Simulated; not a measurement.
# Sn2Ca2O6, r2SCAN: a self-consistent calculation at fixed positions

Program: an electronic-structure code (development build), plane waves with its own PAW datasets. The cell is strained, with displaced atoms. It was generated, and needn't be a real material.

## Input

Lengths are in Å, energies in eV and positions fractional. Keys for the starting density, mixing and convergence are left out.

```yaml
crystal:
  lattice:
    - [2.42049, -1.743154, -4.371386]
    - [-0.020291, 3.055728, -4.406258]
    - [3.665583, 1.871251, 4.4853]
  atoms:
    - { symbol: Sn, position: [0.155114, 0.17675, 0.498904] }
    - { symbol: Sn, position: [0.863577, 0.855492, 0.552328] }
    - { symbol: Ca, position: [0.365441, 0.360887, 0.096346] }
    - { symbol: Ca, position: [0.672026, 0.652331, 0.922962] }
    - { symbol: O, position: [0.533157, 0.981858, 0.721376] }
    - { symbol: O, position: [0.174326, 0.540346, 0.696339] }
    - { symbol: O, position: [0.979032, 0.156408, 0.701933] }
    - { symbol: O, position: [0.469413, 0.037062, 0.282895] }
    - { symbol: O, position: [0.80299, 0.43841, 0.277018] }
    - { symbol: O, position: [0.022732, 0.835892, 0.301402] }
kpoints:
  mp_grid: { grid: [4, 4, 4], shift: [0.5, 0.0, 0.5] }
magnetization:
  spin_polarized: false
scf:
  occupations: { method: gaussian, width: 0.0575 }
  lower_state_search: "off"
hamiltonian:
  pseudopotentials: { kind: paw }
  xc: r2scan
basis:
  ecutwfc: 500
```

## Result

- Free energy: -19137.5258 eV per cell, -1913.7526 eV per atom (its zero depends on the PAW datasets)
- Energy extrapolated to zero smearing: -19137.5258 eV per cell
- Valence electrons: 84
- k-points at the start of the run: 32
- Spin: not polarised

Electrons near each atom are the smooth valence density's integral over a sphere (radii in Å: Sn 1.40, Ca 1.40, O 0.95). The spheres may overlap, only waves up to 11 Å⁻¹ are summed, and the values aren't ionic charges.

| Atom | Electrons |
|---|---|
| Sn 1 | 13.53 |
| Sn 2 | 13.51 |
| Ca 3 | 8.61 |
| Ca 4 | 8.50 |
| O 5 | 5.85 |
| O 6 | 5.95 |
| O 7 | 6.05 |
| O 8 | 5.75 |
| O 9 | 5.76 |
| O 10 | 5.86 |

Long-wave Fourier components of the smooth valence density, as the integral over the cell of the density times exp(-iG·r), in electrons:

| h k l | d, Å | Re | Im |
|---|---|---|---|
| 0 0 1 | 5.263 | -16.7 | 2.32 |
| 0 1 0 | 4.489 | 8.41 | -1.98 |
| 1 0 0 | 4.426 | 8.68 | 0.58 |
| 1 1 -1 | 4.412 | 2.47 | 1.26 |
| 0 1 -1 | 4.016 | -13.7 | -0.97 |
| 1 0 -1 | 3.990 | -18.2 | -0.75 |
| 1 1 0 | 3.974 | -15.3 | 2.43 |
| 0 1 1 | 3.023 | -18.9 | 4.08 |
| 1 0 1 | 2.995 | -18.5 | 5.58 |
| 1 1 -2 | 2.993 | -17.2 | -1.48 |
| 1 -1 0 | 2.692 | 14.8 | -0.64 |
| 1 2 -1 | 2.680 | 10.5 | -4.15 |
| 2 1 -1 | 2.646 | 15.2 | -2.70 |
| 0 0 2 | 2.632 | -4.19 | -5.79 |

This state isn't known to be the ground state.
